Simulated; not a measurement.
# Ti2Sm2Ge2Au2SiTa3Ho3, r2SCAN: a self-consistent calculation at fixed positions

Program: an electronic-structure code (development build), plane waves with its own PAW datasets. The cell is a stack of two films. It was generated, and needn't be a real material.

## Input

Lengths are in Å, energies in eV and positions fractional. Keys for the starting density, mixing and convergence are left out.

```yaml
crystal:
  lattice:
    - [7.82116, -0.09914, 0.209944]
    - [0.056146, -4.173316, 0.223935]
    - [0.314083, -0.591549, 11.33371]
  atoms:
    - { symbol: Ti, position: [0.890368, 0.95812, 0.105063] }
    - { symbol: Ti, position: [0.880378, 0.518252, 0.29053] }
    - { symbol: Sm, position: [0.543747, 0.05171, 0.282787] }
    - { symbol: Sm, position: [0.23214, 0.49767, 0.089725] }
    - { symbol: Ge, position: [0.204773, 0.970307, 0.308172] }
    - { symbol: Ge, position: [0.589416, 0.538011, 0.108209] }
    - { symbol: Au, position: [0.332579, 0.889392, 0.545316] }
    - { symbol: Au, position: [0.822341, 0.956777, 0.71244] }
    - { symbol: Si, position: [0.376505, 0.471832, 0.885455] }
    - { symbol: Ta, position: [0.448217, 0.984821, 0.76484] }
    - { symbol: Ta, position: [0.10461, 0.970873, 0.892717] }
    - { symbol: Ta, position: [0.971626, 0.936337, 0.484996] }
    - { symbol: Ho, position: [0.610697, 0.505678, 0.57495] }
    - { symbol: Ho, position: [0.740267, 0.417352, 0.890515] }
    - { symbol: Ho, position: [0.084214, 0.454159, 0.666291] }
kpoints:
  mp_grid: { grid: [3, 4, 2], shift: [0.5, 0.0, 0.0] }
magnetization:
  spin_polarized: false
scf:
  occupations: { method: fermi_dirac }
  lower_state_search: standard
hamiltonian:
  pseudopotentials: { kind: paw }
  xc: r2scan
basis:
  ecutwfc: 500
```

## Result

- Free energy: -120901.1055 eV per cell, -8060.0737 eV per atom (its zero depends on the PAW datasets)
- Energy extrapolated to zero smearing: -120900.2575 eV per cell
- Valence electrons: 228
- k-points at the start of the run: 14
- Spin: not polarised

Electrons near each atom are the smooth valence density's integral over a sphere (radii in Å: Ti 1.40, Sm 1.40, Ge 1.40, Au 1.40, Si 1.40, Ta 1.40, Ho 1.40). The spheres may overlap, only waves up to 11 Å⁻¹ are summed, and the values aren't ionic charges.

| Atom | Electrons |
|---|---|
| Ti 1 | 10.65 |
| Ti 2 | 10.58 |
| Sm 3 | 13.79 |
| Sm 4 | 13.84 |
| Ge 5 | 12.98 |
| Ge 6 | 13.08 |
| Au 7 | 17.97 |
| Au 8 | 18.06 |
| Si 9 | 3.62 |
| Ta 10 | 11.13 |
| Ta 11 | 10.99 |
| Ta 12 | 11.00 |
| Ho 13 | 18.91 |
| Ho 14 | 18.95 |
| Ho 15 | 18.99 |

Long-wave Fourier components of the smooth valence density, as its integral over the cell times exp(-iG·r), in electrons:

| h k l | d, Å | Re | Im |
|---|---|---|---|
| 0 0 1 | 11.274 | -11.4 | 21.3 |
| 1 0 0 | 7.811 | 3.83 | 9.88 |
| 1 0 1 | 6.584 | -7.92 | 18.0 |
| 1 0 -1 | 6.268 | 12.4 | 3.70 |
| 0 0 2 | 5.637 | -12.3 | -27.3 |
| 1 0 2 | 4.689 | -9.78 | -2.90 |
| 1 0 -2 | 4.461 | -1.66 | -14.8 |
| 0 1 0 | 4.155 | 2.35 | 11.3 |
| 0 1 1 | 4.038 | -15.9 | -18.4 |
| 2 0 0 | 3.905 | -7.76 | -12.7 |
| 0 1 -1 | 3.773 | -22.4 | -7.06 |
| 0 0 3 | 3.758 | 3.08 | 19.4 |
| 2 0 1 | 3.752 | -17.1 | -8.70 |
| 1 1 0 | 3.702 | 18.1 | -20.0 |

This state isn't known to be the ground state.
